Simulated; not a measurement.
# Mo4Li4S8, r2SCAN: a self-consistent calculation at fixed positions

Program: an electronic-structure code (development build), plane waves with its own PAW datasets. The cell is strained, with displaced atoms. It was generated, and needn't be a real material.

## Input

Lengths are in Å, energies in eV and positions fractional. Keys for the starting density, mixing and convergence are left out.

```yaml
crystal:
  lattice:
    - [3.771812, 5.317581, -0.043107]
    - [-3.267479, 5.359962, -0.035245]
    - [0.094069, 0.182682, 6.099201]
  atoms:
    - { symbol: Mo, position: [0.502231, 0.234776, 0.524395] }
    - { symbol: Mo, position: [0.46987, 0.780732, 0.461565] }
    - { symbol: Li, position: [0.034986, 0.714566, 0.029796] }
    - { symbol: Li, position: [0.990967, 0.292472, 0.988666] }
    - { symbol: Mo, position: [0.92474, 0.825672, 0.507678] }
    - { symbol: Mo, position: [0.078838, 0.207886, 0.492828] }
    - { symbol: S, position: [0.131786, 0.437692, 0.747178] }
    - { symbol: S, position: [0.902846, 0.554378, 0.230168] }
    - { symbol: S, position: [0.652798, 0.902549, 0.783461] }
    - { symbol: S, position: [0.322672, 0.106152, 0.212311] }
    - { symbol: S, position: [0.132585, 0.849406, 0.761998] }
    - { symbol: S, position: [0.860091, 0.125438, 0.231432] }
    - { symbol: S, position: [0.688789, 0.36687, 0.743901] }
    - { symbol: S, position: [0.305408, 0.626006, 0.254284] }
    - { symbol: Li, position: [0.529802, 0.194362, 0.012043] }
    - { symbol: Li, position: [0.461434, 0.79354, 0.991149] }
kpoints:
  mp_grid: { grid: [3, 3, 3], shift: [0.0, 0.5, 0.0] }
magnetization:
  spin_polarized: false
scf:
  occupations: { method: cold, width: 0.0612 }
  lower_state_search: "off"
hamiltonian:
  pseudopotentials: { kind: paw }
  xc: r2scan
basis:
  ecutwfc: 500
```

## Result

- Free energy: -27946.1205 eV per cell, -1746.6325 eV per atom (its zero depends on the PAW datasets)
- Energy extrapolated to zero smearing: -27946.1205 eV per cell
- Valence electrons: 116
- k-points at the start of the run: 14
- Spin: not polarised

Electrons near each atom are the smooth valence density's integral over a sphere (radii in Å: Mo 1.40, Li 1.40, S 1.32). The spheres may overlap, only waves up to 11 Å⁻¹ are summed, and the values aren't ionic charges.

| Atom | Electrons |
|---|---|
| Mo 1 | 12.75 |
| Mo 2 | 12.75 |
| Li 3 | 4.20 |
| Li 4 | 3.86 |
| Mo 5 | 13.02 |
| Mo 6 | 13.02 |
| S 7 | 5.66 |
| S 8 | 5.58 |
| S 9 | 5.68 |
| S 10 | 5.81 |
| S 11 | 5.75 |
| S 12 | 5.59 |
| S 13 | 5.58 |
| S 14 | 5.71 |
| Li 15 | 3.57 |
| Li 16 | 3.47 |

Long-wave Fourier components of the smooth valence density, as the integral over the cell of the density times exp(-iG·r), in electrons:

| h k l | d, Å | Re | Im |
|---|---|---|---|
| 0 0 1 | 6.101 | -33.5 | -1.25 |
| 1 0 0 | 5.987 | 2.82 | -3.91 |
| 0 1 0 | 5.766 | 10.4 | -1.09 |
| 1 1 0 | 5.339 | -3.99 | 1.86 |
| 1 0 1 | 4.325 | -2.05 | 1.30 |
| 1 0 -1 | 4.223 | 5.76 | 2.20 |
| 0 1 1 | 4.194 | -6.88 | 0.90 |
| 0 1 -1 | 4.187 | -9.68 | 1.52 |
| 1 1 1 | 4.064 | -5.86 | -0.42 |
| 1 1 -1 | 3.973 | 7.23 | -0.72 |
| 1 -1 0 | 3.516 | -0.84 | 1.28 |
| 2 1 0 | 3.229 | -8.49 | 2.16 |
| 1 2 0 | 3.125 | -0.97 | 4.02 |
| 1 -1 1 | 3.064 | -8.59 | 0.03 |

This state isn't known to be the ground state.
